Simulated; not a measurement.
# Li2S2O6F2, a composed functional: a self-consistent calculation at fixed positions

Program: an electronic-structure code (development build), plane waves with its own PAW datasets. The cell matches entry 2106468 of the Crystallography Open Database, at 1.021 times its volume per atom.

## Input

Lengths are in Å, energies in eV and positions fractional. Keys for the starting density, mixing and convergence are left out.

```yaml
crystal:
  lattice:
    - [4.299431, 3.836261, 0.0]
    - [4.299431, -3.836261, 0.0]
    - [0.0, 0.0, -5.014325]
  atoms:
    - { symbol: Li, position: [0.1947, 0.8053, 0.0] }
    - { symbol: Li, position: [0.8053, 0.1947, 0.0] }
    - { symbol: S, position: [0.2913, 0.2913, 0.7285] }
    - { symbol: S, position: [0.7087, 0.7087, 0.2715] }
    - { symbol: O, position: [0.5323, 0.2129, 0.7792] }
    - { symbol: O, position: [0.7871, 0.4677, 0.2208] }
    - { symbol: O, position: [0.4677, 0.7871, 0.2208] }
    - { symbol: O, position: [0.2129, 0.5323, 0.7792] }
    - { symbol: F, position: [0.2744, 0.2744, 0.4173] }
    - { symbol: F, position: [0.7256, 0.7256, 0.5827] }
    - { symbol: O, position: [0.131, 0.131, 0.8278] }
    - { symbol: O, position: [0.869, 0.869, 0.1722] }
kpoints:
  mp_grid: { grid: [3, 3, 4], shift: [0.5, 0.5, 0.5] }
magnetization:
  spin_polarized: false
scf:
  occupations: { method: gaussian, width: 0.0165 }
  lower_state_search: "off"
hamiltonian:
  pseudopotentials: { kind: paw }
  xc: { exchange: r2scan, correlation: pbe }
basis:
  ecutwfc: 500
```

## Result

- Free energy: -7254.9210 eV per cell, -604.5768 eV per atom (its zero depends on the PAW datasets)
- Energy extrapolated to zero smearing: -7254.9210 eV per cell
- Valence electrons: 68
- k-points at the start of the run: 12
- Spin: not polarised

Electrons near each atom are the smooth valence density's integral over a sphere (radii in Å: Li 1.40, S 1.32, O 0.95, F 0.96). The spheres may overlap, only waves up to 11 Å⁻¹ are summed, and the values aren't ionic charges.

| Atom | Electrons |
|---|---|
| Li 1 | 3.31 |
| Li 2 | 3.31 |
| S 3 | 10.27 |
| S 4 | 10.27 |
| O 5 | 6.03 |
| O 6 | 6.03 |
| O 7 | 6.03 |
| O 8 | 6.03 |
| F 9 | 6.86 |
| F 10 | 6.86 |
| O 11 | 6.01 |
| O 12 | 6.01 |

Long-wave Fourier components of the smooth valence density, as its integral over the cell times exp(-iG·r), in electrons:

| h k l | d, Å | Re | Im |
|---|---|---|---|
| 0 1 0 | 5.725 | -3.37 | 0.00 |
| 1 0 0 | 5.725 | -3.37 | 0.00 |
| 0 0 1 | 5.014 | 1.61 | 0.00 |
| 1 1 0 | 4.299 | -14.9 | 0.00 |
| 1 -1 0 | 3.836 | 16.5 | 0.00 |
| 0 1 1 | 3.772 | 19.2 | 0.00 |
| 0 1 -1 | 3.772 | -9.23 | 0.00 |
| 1 0 1 | 3.772 | 19.2 | 0.00 |
| 1 0 -1 | 3.772 | -9.23 | 0.00 |
| 1 1 1 | 3.264 | 2.10 | 0.00 |
| 1 1 -1 | 3.264 | 24.3 | 0.00 |
| 1 -1 1 | 3.047 | -10.0 | 0.00 |
| 1 -1 -1 | 3.047 | -10.0 | 0.00 |
| 0 2 0 | 2.862 | -16.6 | 0.00 |

This state isn't known to be the ground state.
